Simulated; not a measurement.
# RbLuO2, PBE: a self-consistent calculation at fixed positions

Program: an electronic-structure code (development build), plane waves with its own PAW datasets. The cell matches entry 1528053 of the Crystallography Open Database, at 1.015 times its volume per atom.

## Input

Lengths are in Å, energies in eV and positions fractional. Keys for the starting density, mixing and convergence are left out.

```yaml
crystal:
  lattice:
    - [3.416447, 0.0, 0.0]
    - [-1.708224, 2.958734, 0.0]
    - [0.0, -1.972486, 6.414209]
  atoms:
    - { symbol: Rb, position: [0.0, 0.0, 0.0] }
    - { symbol: Lu, position: [0.5, 0.0, 0.5] }
    - { symbol: O, position: [0.223, 0.446, 0.669] }
    - { symbol: O, position: [0.777, 0.554, 0.331] }
kpoints:
  mp_grid: { grid: [6, 6, 3], shift: [0.0, 0.0, 0.0] }
magnetization:
  spin_polarized: false
scf:
  occupations: { method: fermi_dirac }
  lower_state_search: "off"
hamiltonian:
  pseudopotentials: { kind: paw }
  xc: pbe
basis:
  ecutwfc: 420
```

## Result

- Free energy: -19140.2629 eV per cell, -4785.0657 eV per atom (its zero depends on the PAW datasets)
- Energy extrapolated to zero smearing: -19140.2629 eV per cell
- Valence electrons: 46
- k-points at the start of the run: 34
- Spin: not polarised

Electrons near each atom are the smooth valence density's integral over a sphere (radii in Å: Rb 1.40, Lu 1.40, O 0.95). The spheres may overlap, only waves up to 11 Å⁻¹ are summed, and the values aren't ionic charges.

| Atom | Electrons |
|---|---|
| Rb 1 | 7.53 |
| Lu 2 | 23.13 |
| O 3 | 5.70 |
| O 4 | 5.70 |

Long-wave Fourier components of the smooth valence density, as its integral over the cell times exp(-iG·r), in electrons:

| h k l | d, Å | Re | Im |
|---|---|---|---|
| 0 0 1 | 6.414 | -20.9 | 0.00 |
| 0 0 2 | 3.207 | 17.3 | 0.00 |
| 0 1 -1 | 2.924 | -11.4 | 0.00 |
| 1 0 0 | 2.924 | -11.4 | 0.00 |
| 1 -1 0 | 2.924 | -11.4 | 0.00 |
| 1 0 -1 | 2.828 | 12.2 | 0.00 |
| 0 1 0 | 2.828 | 12.2 | 0.00 |
| 1 -1 1 | 2.828 | 12.2 | 0.00 |
| 0 1 -2 | 2.520 | 24.9 | 0.00 |
| 1 0 1 | 2.520 | 24.9 | 0.00 |
| 1 -1 -1 | 2.520 | 24.9 | 0.00 |
| 1 0 -2 | 2.346 | -6.30 | 0.00 |
| 1 -1 2 | 2.346 | -6.30 | 0.00 |
| 0 1 1 | 2.346 | -6.30 | 0.00 |

This state isn't known to be the ground state.
